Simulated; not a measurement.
# C2Rb2O3NPb2, r2SCAN: a self-consistent calculation at fixed positions

Program: an electronic-structure code (development build), plane waves with its own PAW datasets. The cell is a crystal's, with a point defect. It was generated, and needn't be a real material.

## Input

Lengths are in Å, energies in eV and positions fractional. Keys for the starting density, mixing and convergence are left out.

```yaml
crystal:
  lattice:
    - [3.214614, 3.164246, -0.002131]
    - [3.218513, -3.168191, -0.029929]
    - [0.980888, -0.044988, -10.09005]
  atoms:
    - { symbol: C, position: [0.630913, 0.36242, 0.503511] }
    - { symbol: C, position: [0.367591, 0.632915, 0.500282] }
    - { symbol: Rb, position: [0.275585, 0.272516, 0.876701] }
    - { symbol: Rb, position: [0.730866, 0.726418, 0.122081] }
    - { symbol: O, position: [0.789134, 0.334905, 0.612834] }
    - { symbol: "N", position: [0.677203, 0.206331, 0.389138] }
    - { symbol: O, position: [0.211278, 0.670843, 0.389549] }
    - { symbol: O, position: [0.326455, 0.790347, 0.611876] }
    - { symbol: Pb, position: [0.779331, 0.769746, 0.777913] }
    - { symbol: Pb, position: [0.228874, 0.229139, 0.221557] }
kpoints:
  mp_grid: { grid: [4, 4, 2], shift: [0.5, 0.5, 0.5] }
magnetization:
  spin_polarized: false
scf:
  occupations: { method: gaussian, width: 0.0209 }
  lower_state_search: "off"
hamiltonian:
  pseudopotentials: { kind: paw }
  xc: r2scan
total_charge: -1
basis:
  ecutwfc: 500
```

## Result

- Free energy: -32977.7759 eV per cell, -3297.7776 eV per atom (its zero depends on the PAW datasets)
- Energy extrapolated to zero smearing: -32977.7759 eV per cell
- Valence electrons: 78
- k-points at the start of the run: 16
- Spin: not polarised

Electrons near each atom are the smooth valence density's integral over a sphere (radii in Å: C 1.06, Rb 1.40, O 0.95, N 1.02, Pb 1.40). The spheres may overlap, only waves up to 11 Å⁻¹ are summed, and the values aren't ionic charges.

| Atom | Electrons |
|---|---|
| C 1 | 4.61 |
| C 2 | 4.59 |
| Rb 3 | 7.57 |
| Rb 4 | 7.56 |
| O 5 | 5.80 |
| N 6 | 4.88 |
| O 7 | 5.78 |
| O 8 | 5.76 |
| Pb 9 | 11.97 |
| Pb 10 | 11.96 |

Long-wave Fourier components of the smooth valence density, as its integral over the cell times exp(-iG·r), in electrons:

| h k l | d, Å | Re | Im |
|---|---|---|---|
| 0 0 1 | 10.085 | -8.39 | 0.87 |
| 0 0 2 | 5.042 | -10.2 | -1.14 |
| 0 1 0 | 4.502 | -5.74 | 0.98 |
| 1 0 0 | 4.500 | -4.21 | -0.88 |
| 0 1 1 | 4.236 | -6.27 | -0.87 |
| 1 0 1 | 4.213 | -7.84 | 0.60 |
| 1 0 -1 | 4.013 | 16.3 | 0.71 |
| 0 1 -1 | 3.997 | 15.6 | -0.66 |
| 0 1 2 | 3.496 | -2.17 | 0.27 |
| 1 0 2 | 3.472 | -0.80 | 0.40 |
| 0 0 3 | 3.362 | -10.6 | 0.75 |
| 1 0 -2 | 3.254 | -10.7 | -0.65 |
| 0 1 -2 | 3.236 | -8.45 | 0.16 |
| 1 1 0 | 3.200 | -6.27 | -0.25 |

This state isn't known to be the ground state.
